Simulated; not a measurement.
# ThBa2Cu2S5, HSE06: a self-consistent calculation at fixed positions

Program: an electronic-structure code (development build), plane waves with its own PAW datasets. The cell matches entry 1562707 of the Crystallography Open Database, at 1.039 times its volume per atom.

## Input

Lengths are in Å, energies in eV and positions fractional. Keys for the starting density, mixing and convergence are left out.

```yaml
crystal:
  lattice:
    - [0.0, 4.16838, 0.0]
    - [6.867258, -2.08419, 0.0]
    - [-2.730304, 2.08419, -8.523126]
  atoms:
    - { symbol: Th, position: [0.0, 0.0, 0.0] }
    - { symbol: Ba, position: [0.17549, 0.65858, 0.3076] }
    - { symbol: Ba, position: [0.82451, 0.34142, 0.6924] }
    - { symbol: Cu, position: [0.55513, 0.81054, 0.70028] }
    - { symbol: Cu, position: [0.44487, 0.18946, 0.29972] }
    - { symbol: S, position: [0.14893, 0.9839, 0.68604] }
    - { symbol: S, position: [0.85107, 0.0161, 0.31396] }
    - { symbol: S, position: [0.38445, 0.70392, 0.93502] }
    - { symbol: S, position: [0.61555, 0.29608, 0.06498] }
    - { symbol: S, position: [0.5, 0.5, 0.5] }
kpoints:
  mp_grid: { grid: [3, 2, 1], shift: [0, 0, 0] }
magnetization:
  spin_polarized: false
scf:
  occupations: { method: fermi_dirac }
hamiltonian:
  pseudopotentials: { kind: paw }
  xc: hse06
basis:
  ecutwfc: 420
```

## Result

The hybrid ran on the mesh above. Its free energy and density were then corrected to a 5×3×2 mesh, by adding the change that a PBE run showed between the two meshes.

- Free energy: -42923.1787 eV per cell, -4292.3179 eV per atom (its zero depends on the PAW datasets)
- Valence electrons: 100
- k-points at the start of the run: 4
- Spin: not polarised

Electrons near each atom are the smooth valence density's integral over a sphere (radii in Å: Th 1.40, Ba 1.40, Cu 1.40, S 1.32). The spheres may overlap, only waves up to 11 Å⁻¹ are summed, and the values aren't ionic charges.

| Atom | Electrons |
|---|---|
| Th 1 | 8.45 |
| Ba 2 | 7.33 |
| Ba 3 | 7.33 |
| Cu 4 | 18.61 |
| Cu 5 | 18.61 |
| S 6 | 5.43 |
| S 7 | 5.43 |
| S 8 | 5.41 |
| S 9 | 5.41 |
| S 10 | 5.49 |

Long-wave Fourier components of the smooth valence density, as the integral over the cell of the density times exp(-iG·r), in electrons:

| h k l | d, Å | Re | Im |
|---|---|---|---|
| 0 0 1 | 8.523 | -6.91 | 0.00 |
| 0 1 0 | 6.540 | 16.2 | 0.00 |
| 0 1 -1 | 6.178 | 30.6 | 0.00 |
| 0 1 1 | 4.560 | -20.1 | 0.00 |
| 0 0 2 | 4.262 | -24.5 | 0.00 |
| 0 1 -2 | 4.205 | -17.2 | 0.00 |
| 1 0 0 | 3.950 | -25.0 | 0.00 |
| 1 -1 1 | 3.950 | -25.0 | 0.00 |
| 1 0 1 | 3.791 | -0.82 | 0.00 |
| 1 -1 0 | 3.791 | -0.82 | 0.00 |
| 0 2 -1 | 3.422 | 29.2 | 0.00 |
| 1 0 -1 | 3.407 | 20.0 | 0.00 |
| 1 -1 2 | 3.407 | 20.0 | 0.00 |
| 0 2 0 | 3.270 | -16.6 | 0.00 |

This state isn't known to be the ground state.
